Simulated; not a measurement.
# F4I2As2Ba2, r2SCAN: a self-consistent calculation at fixed positions

Program: an electronic-structure code (development build), plane waves with its own PAW datasets. The cell is a known structure type with other elements put in, then strained and with its atoms displaced. It was generated, and needn't be a real material.

## Input

Lengths are in Å, energies in eV and positions fractional. Keys for the starting density, mixing and convergence are left out.

```yaml
crystal:
  lattice:
    - [5.867315, -0.098542, -0.162155]
    - [3.04787, -7.167078, -0.252671]
    - [0.156043, -0.142469, -5.922016]
  atoms:
    - { symbol: F, position: [0.246516, 0.992286, 0.971426] }
    - { symbol: F, position: [0.734138, 0.981182, 0.493035] }
    - { symbol: F, position: [0.760523, 0.970448, 0.016057] }
    - { symbol: F, position: [0.251887, 0.969875, 0.476522] }
    - { symbol: I, position: [0.722501, 0.524606, 0.753869] }
    - { symbol: I, position: [0.25199, 0.509519, 0.235626] }
    - { symbol: As, position: [0.069224, 0.861147, 0.737462] }
    - { symbol: As, position: [0.943767, 0.157678, 0.219892] }
    - { symbol: Ba, position: [0.405862, 0.193563, 0.749692] }
    - { symbol: Ba, position: [0.594635, 0.784884, 0.285412] }
kpoints:
  mp_grid: { grid: [4, 3, 3], shift: [0.5, 0.5, 0.5] }
magnetization:
  spin_polarized: false
scf:
  occupations: { method: fermi_dirac }
  lower_state_search: "off"
hamiltonian:
  pseudopotentials: { kind: paw }
  xc: r2scan
basis:
  ecutwfc: 500
```

## Result

- Free energy: -39958.1923 eV per cell, -3995.8192 eV per atom (its zero depends on the PAW datasets)
- Energy extrapolated to zero smearing: -39958.0496 eV per cell
- Valence electrons: 112
- k-points at the start of the run: 18
- Spin: not polarised

Electrons near each atom are the smooth valence density's integral over a sphere (radii in Å: F 0.96, I 1.40, As 1.40, Ba 1.40). The spheres may overlap, only waves up to 11 Å⁻¹ are summed, and the values aren't ionic charges.

| Atom | Electrons |
|---|---|
| F 1 | 6.71 |
| F 2 | 6.73 |
| F 3 | 6.71 |
| F 4 | 6.75 |
| I 5 | 15.13 |
| I 6 | 15.12 |
| As 7 | 13.51 |
| As 8 | 13.50 |
| Ba 9 | 7.35 |
| Ba 10 | 7.47 |

Long-wave Fourier components of the smooth valence density, as its integral over the cell times exp(-iG·r), in electrons:

| h k l | d, Å | Re | Im |
|---|---|---|---|
| 0 1 0 | 7.109 | 16.9 | 6.24 |
| 0 0 1 | 5.910 | 1.47 | -0.44 |
| 1 1 0 | 5.477 | 12.3 | -2.98 |
| 1 0 0 | 5.359 | 9.78 | -1.02 |
| 0 1 1 | 4.653 | -10.3 | -2.90 |
| 0 1 -1 | 4.444 | 8.07 | -5.62 |
| 1 1 1 | 4.160 | 9.69 | 0.20 |
| 1 0 1 | 4.032 | -5.75 | -2.56 |
| 1 0 -1 | 3.911 | 12.3 | 1.94 |
| 1 1 -1 | 3.889 | -5.92 | -0.38 |
| 1 2 0 | 3.742 | 5.01 | -0.05 |
| 1 -1 0 | 3.630 | 11.5 | 0.91 |
| 0 2 0 | 3.554 | 31.4 | 0.86 |
| 1 2 1 | 3.268 | -49.9 | 2.33 |

This state isn't known to be the ground state.
